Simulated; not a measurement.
# O4Cl2V2Bi2, LDA: a self-consistent calculation at fixed positions

Program: an electronic-structure code (development build), plane waves with its own PAW datasets. The cell is a known structure type with other elements put in, at an estimated volume. It was generated, and needn't be a real material.

## Input

Lengths are in Å, energies in eV and positions fractional. Keys for the starting density, mixing and convergence are left out.

```yaml
crystal:
  lattice:
    - [7.31873015, 0.0, 0.0]
    - [0.0, 3.9929024, 0.0]
    - [-1.16811447, 0.0, 5.72660427]
  atoms:
    - { symbol: O, position: [0.864, 0.25, 0.513] }
    - { symbol: O, position: [0.136, 0.75, 0.487] }
    - { symbol: O, position: [0.4, 0.25, 0.555] }
    - { symbol: O, position: [0.6, 0.75, 0.445] }
    - { symbol: Cl, position: [0.8182, 0.75, 0.036] }
    - { symbol: Cl, position: [0.1818, 0.25, 0.964] }
    - { symbol: V, position: [0.9092, 0.75, 0.6637] }
    - { symbol: V, position: [0.0908, 0.25, 0.3363] }
    - { symbol: Bi, position: [0.5954, 0.25, 0.3101] }
    - { symbol: Bi, position: [0.4046, 0.75, 0.6899] }
kpoints:
  mp_grid: { grid: [3, 5, 3], shift: [0.5, 0.5, 0.5] }
magnetization:
  spin_polarized: false
scf:
  occupations: { method: fermi_dirac }
hamiltonian:
  pseudopotentials: { kind: paw }
  xc: lda
basis:
  ecutwfc: 420
```

## Result

- Free energy: -34201.0727 eV per cell, -3420.1073 eV per atom (its zero depends on the PAW datasets)
- Energy extrapolated to zero smearing: -34200.8471 eV per cell
- Valence electrons: 94
- k-points at the start of the run: 15
- Spin: not polarised

Electrons near each atom are the smooth valence density's integral over a sphere (radii in Å: O 0.95, Cl 1.28, V 1.40, Bi 1.40). The spheres may overlap, only waves up to 11 Å⁻¹ are summed, and the values aren't ionic charges.

| Atom | Electrons |
|---|---|
| O 1 | 5.66 |
| O 2 | 5.66 |
| O 3 | 5.72 |
| O 4 | 5.72 |
| Cl 5 | 6.20 |
| Cl 6 | 6.20 |
| V 7 | 12.00 |
| V 8 | 12.00 |
| Bi 9 | 12.99 |
| Bi 10 | 12.99 |

Long-wave Fourier components of the smooth valence density, as its integral over the cell times exp(-iG·r), in electrons:

| h k l | d, Å | Re | Im |
|---|---|---|---|
| 1 0 0 | 7.171 | 1.76 | 0.00 |
| 0 0 1 | 5.727 | -30.7 | 0.00 |
| 1 0 -1 | 4.987 | -2.56 | 0.00 |
| 1 0 1 | 4.094 | 7.37 | 0.00 |
| 2 0 0 | 3.586 | 10.5 | 0.00 |
| 1 1 0 | 3.489 | -5.74 | 0.00 |
| 1 -1 0 | 3.489 | 5.74 | 0.00 |
| 2 0 -1 | 3.356 | 18.8 | 0.00 |
| 0 1 1 | 3.275 | -25.3 | 0.00 |
| 0 1 -1 | 3.275 | 25.3 | 0.00 |
| 1 1 -1 | 3.117 | -5.84 | 0.00 |
| 1 -1 -1 | 3.117 | 5.84 | 0.00 |
| 1 0 -2 | 2.864 | 3.09 | 0.00 |
| 0 0 2 | 2.863 | 2.67 | 0.00 |

This state isn't known to be the ground state.
